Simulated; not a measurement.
# Cu4Sc4O8, PBE: a self-consistent calculation at fixed positions

Program: an electronic-structure code (development build), plane waves with its own PAW datasets. The cell matches entry 4000164 of the Crystallography Open Database, at 0.979 times its volume per atom.

## Input

Lengths are in Å, energies in eV and positions fractional. Keys for the starting density, mixing and convergence are left out.

```yaml
crystal:
  lattice:
    - [1.60246486, 2.77555354, 0.0]
    - [4.80739458, -2.77555354, 0.0]
    - [0.0, 0.0, 11.33318757]
  atoms:
    - { symbol: Cu, position: [0.0, 0.3333, 0.25] }
    - { symbol: Cu, position: [0.5, 0.8333, 0.25] }
    - { symbol: Cu, position: [0.49995, 0.16665, 0.75] }
    - { symbol: Cu, position: [0.99995, 0.66665, 0.75] }
    - { symbol: Sc, position: [0.0, 0.0, 0.0] }
    - { symbol: Sc, position: [0.5, 0.5, 0.0] }
    - { symbol: Sc, position: [0.0, 0.0, 0.5] }
    - { symbol: Sc, position: [0.5, 0.5, 0.5] }
    - { symbol: O, position: [0.0, 0.3333, 0.08969] }
    - { symbol: O, position: [0.5, 0.8333, 0.08969] }
    - { symbol: O, position: [0.49995, 0.16665, 0.58969] }
    - { symbol: O, position: [0.99995, 0.66665, 0.58969] }
    - { symbol: O, position: [0.0, 0.3333, 0.41031] }
    - { symbol: O, position: [0.5, 0.8333, 0.41031] }
    - { symbol: O, position: [5.0e-05, 0.66665, 0.91031] }
    - { symbol: O, position: [0.50005, 0.16665, 0.91031] }
kpoints:
  mp_grid: { grid: [6, 3, 2], shift: [0.0, 0.5, 0.5] }
magnetization:
  spin_polarized: true
scf:
  occupations: { method: cold, width: 0.1301 }
hamiltonian:
  pseudopotentials: { kind: paw }
  xc: pbe
basis:
  ecutwfc: 420
```

## Result

- Free energy: -39601.4497 eV per cell, -2475.0906 eV per atom (its zero depends on the PAW datasets)
- Energy extrapolated to zero smearing: -39601.4497 eV per cell
- Valence electrons: 168
- k-points at the start of the run: 18
- Spin: collinear, with every site's spin moment under 0.01 μB

Electrons near each atom are the smooth valence density's integral over a sphere (radii in Å: Cu 1.40, Sc 1.40, O 0.95). The spheres may overlap, only waves up to 11 Å⁻¹ are summed, and the values aren't ionic charges.

| Atom | Electrons |
|---|---|
| Cu 1 | 19.07 |
| Cu 2 | 19.07 |
| Cu 3 | 19.07 |
| Cu 4 | 19.07 |
| Sc 5 | 10.03 |
| Sc 6 | 10.03 |
| Sc 7 | 10.03 |
| Sc 8 | 10.03 |
| O 9 | 5.79 |
| O 10 | 5.79 |
| O 11 | 5.79 |
| O 12 | 5.79 |
| O 13 | 5.79 |
| O 14 | 5.79 |
| O 15 | 5.79 |
| O 16 | 5.79 |

Long-wave Fourier components of the smooth valence density, as its integral over the cell times exp(-iG·r), in electrons:

| h k l | d, Å | Re | Im |
|---|---|---|---|
| 0 0 2 | 5.667 | -14.4 | 0.00 |
| 0 0 4 | 2.833 | 59.2 | 0.00 |
| 1 -1 0 | 2.776 | -21.6 | 0.00 |
| 0 2 0 | 2.776 | -21.6 | -0.01 |
| 1 1 0 | 2.776 | -21.6 | -0.01 |
| 1 -1 1 | 2.696 | 63.2 | 0.00 |
| 1 -1 -1 | 2.696 | -63.2 | 0.00 |
| 0 2 1 | 2.696 | 63.2 | 0.02 |
| 0 2 -1 | 2.696 | -63.2 | -0.02 |
| 1 1 1 | 2.696 | -63.2 | -0.02 |
| 1 1 -1 | 2.696 | 63.2 | 0.02 |
| 1 -1 2 | 2.493 | 40.9 | 0.00 |
| 1 -1 -2 | 2.493 | 40.9 | 0.00 |
| 0 2 2 | 2.493 | 40.9 | 0.01 |

This state isn't known to be the ground state.
